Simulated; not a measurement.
# Tb4Zn8, PBE +U: a self-consistent calculation at fixed positions

Program: an electronic-structure code (development build), plane waves with its own PAW datasets. The cell matches entry 1539733 of the Crystallography Open Database, at 0.960 times its volume per atom.

## Input

Lengths are in Å, energies in eV and positions fractional. Keys for the starting density, mixing and convergence are left out.

```yaml
crystal:
  lattice:
    - [0.0, 0.0, 7.49241022]
    - [4.43132412, 0.0, 0.0]
    - [0.0, 7.04552913, 0.0]
  atoms:
    - { symbol: Tb, position: [0.03, 0.5, 0.75] }
    - { symbol: Tb, position: [0.53, 0.0, 0.25] }
    - { symbol: Tb, position: [0.47, 0.0, 0.75] }
    - { symbol: Tb, position: [0.97, 0.5, 0.25] }
    - { symbol: Zn, position: [0.166, 0.0, 0.044] }
    - { symbol: Zn, position: [0.666, 0.5, 0.544] }
    - { symbol: Zn, position: [0.166, 0.0, 0.456] }
    - { symbol: Zn, position: [0.666, 0.5, 0.956] }
    - { symbol: Zn, position: [0.334, 0.5, 0.456] }
    - { symbol: Zn, position: [0.834, 0.0, 0.956] }
    - { symbol: Zn, position: [0.334, 0.5, 0.044] }
    - { symbol: Zn, position: [0.834, 0.0, 0.544] }
kpoints:
  mp_grid: { grid: [3, 4, 3], shift: [0.5, 0.0, 0.0] }
magnetization:
  spin_polarized: true
scf:
  occupations: { method: cold, width: 0.0862 }
hamiltonian:
  pseudopotentials: { kind: paw }
  xc: pbe
  hubbard:
    projectors: all-electron-ortho-atomic
    sites: [{ species: Tb, l: f, u: 7.92, j: 0.44 }]
basis:
  ecutwfc: 420
```

## Result

- Free energy: -66330.0943 eV per cell, -5527.5079 eV per atom (its zero depends on the PAW datasets)
- Energy extrapolated to zero smearing: -66330.0944 eV per cell
- Valence electrons: 172
- k-points at the start of the run: 19 (the crystal's symmetry wasn't imposed)
- Spin: collinear
- Total spin moment of the cell: about 26.8 μB

Electrons near each atom are the smooth valence density's integral over a sphere (radii in Å: Tb 1.40, Zn 1.40). The spheres may overlap, only waves up to 11 Å⁻¹ are summed, and the values aren't ionic charges. The spin moments are the program's own, from other spheres that don't overlap.

| Atom | Electrons | Spin moment, μB |
|---|---|---|
| Tb 1 | 16.77 | 6.23 |
| Tb 2 | 16.77 | 6.23 |
| Tb 3 | 16.77 | 6.23 |
| Tb 4 | 16.77 | 6.23 |
| Zn 5 | 11.43 | 0.03 |
| Zn 6 | 11.43 | 0.03 |
| Zn 7 | 11.43 | 0.03 |
| Zn 8 | 11.43 | 0.03 |
| Zn 9 | 11.43 | 0.03 |
| Zn 10 | 11.43 | 0.03 |
| Zn 11 | 11.43 | 0.03 |
| Zn 12 | 11.43 | 0.03 |

Long-wave Fourier components of the smooth valence density, as its integral over the cell times exp(-iG·r), in electrons:

| h k l | d, Å | Re | Im |
|---|---|---|---|
| 1 0 1 | 5.133 | -8.20 | 0.00 |
| 1 0 -1 | 5.133 | 8.20 | 0.00 |
| 1 1 0 | 3.814 | -14.7 | 0.00 |
| 1 -1 0 | 3.814 | -14.7 | 0.00 |
| 2 0 0 | 3.746 | 12.5 | 0.00 |
| 0 0 2 | 3.523 | 11.3 | 0.00 |
| 2 1 1 | 2.651 | -30.0 | 0.00 |
| 2 1 -1 | 2.651 | 30.0 | 0.00 |
| 2 -1 1 | 2.651 | -30.0 | 0.00 |
| 2 -1 -1 | 2.651 | 30.0 | 0.00 |
| 1 1 2 | 2.588 | 65.9 | 0.00 |
| 1 1 -2 | 2.588 | 65.9 | 0.00 |
| 1 -1 2 | 2.588 | 65.9 | 0.00 |
| 1 -1 -2 | 2.588 | 65.9 | 0.00 |

This state isn't known to be the ground state. An open f shell has many self-consistent states, and a run often ends in a higher one.
